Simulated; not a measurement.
# Tl4Sn4, BLYP: a self-consistent calculation at fixed positions

Program: an electronic-structure code (development build), plane waves with its own PAW datasets. The cell is disordered. It was generated, and needn't be a real material.

## Input

Lengths are in Å, energies in eV and positions fractional. Keys for the starting density, mixing and convergence are left out.

```yaml
crystal:
  lattice:
    - [6.466756, 1.111794, -0.692431]
    - [-0.388669, 6.679331, 0.549099]
    - [0.352278, -0.990795, 5.46518]
  atoms:
    - { symbol: Tl, position: [0.523666, 0.421977, 0.746581] }
    - { symbol: Tl, position: [0.234581, 0.688553, 0.387693] }
    - { symbol: Sn, position: [0.797655, 0.048212, 0.444149] }
    - { symbol: Sn, position: [0.079045, 0.25378, 0.851639] }
    - { symbol: Sn, position: [0.898292, 0.691583, 0.76821] }
    - { symbol: Sn, position: [0.276535, 0.150861, 0.355677] }
    - { symbol: Tl, position: [0.494351, 0.971777, 0.881576] }
    - { symbol: Tl, position: [0.791653, 0.476425, 0.248097] }
kpoints:
  mp_grid: { grid: [3, 3, 3], shift: [0.0, 0.0, 0.0] }
magnetization:
  spin_polarized: false
scf:
  occupations: { method: tetrahedron }
  lower_state_search: "off"
hamiltonian:
  pseudopotentials: { kind: paw }
  xc: blyp
basis:
  ecutwfc: 420
```

## Result

- Free energy: -70048.7371 eV per cell, -8756.0921 eV per atom (its zero depends on the PAW datasets)
- Valence electrons: 108
- k-points at the start of the run: 14
- Spin: not polarised

Electrons near each atom are the smooth valence density's integral over a sphere (radii in Å: Tl 1.40, Sn 1.40). The spheres may overlap, only waves up to 11 Å⁻¹ are summed, and the values aren't ionic charges.

| Atom | Electrons |
|---|---|
| Tl 1 | 11.32 |
| Tl 2 | 11.26 |
| Sn 3 | 12.17 |
| Sn 4 | 12.20 |
| Sn 5 | 12.19 |
| Sn 6 | 12.20 |
| Tl 7 | 11.29 |
| Tl 8 | 11.30 |

Long-wave Fourier components of the smooth valence density, as its integral over the cell times exp(-iG·r), in electrons:

| h k l | d, Å | Re | Im |
|---|---|---|---|
| 0 1 0 | 6.648 | 0.01 | -8.99 |
| 1 0 0 | 6.551 | 3.89 | 2.04 |
| 0 0 1 | 5.527 | -10.2 | 8.02 |
| 1 1 0 | 4.908 | -11.2 | -3.48 |
| 0 1 -1 | 4.461 | -2.69 | 0.41 |
| 1 -1 0 | 4.457 | 0.51 | -8.00 |
| 1 0 -1 | 4.358 | 2.36 | 4.18 |
| 1 0 1 | 4.102 | -7.53 | -0.81 |
| 0 1 1 | 4.066 | -5.66 | -4.80 |
| 1 1 -1 | 3.900 | -9.27 | -5.32 |
| 1 -1 1 | 3.506 | -2.99 | 8.35 |
| 1 1 1 | 3.476 | -20.8 | -21.1 |
| 1 -1 -1 | 3.434 | 0.27 | -11.4 |
| 0 2 0 | 3.324 | 2.35 | -13.0 |

This state isn't known to be the ground state.
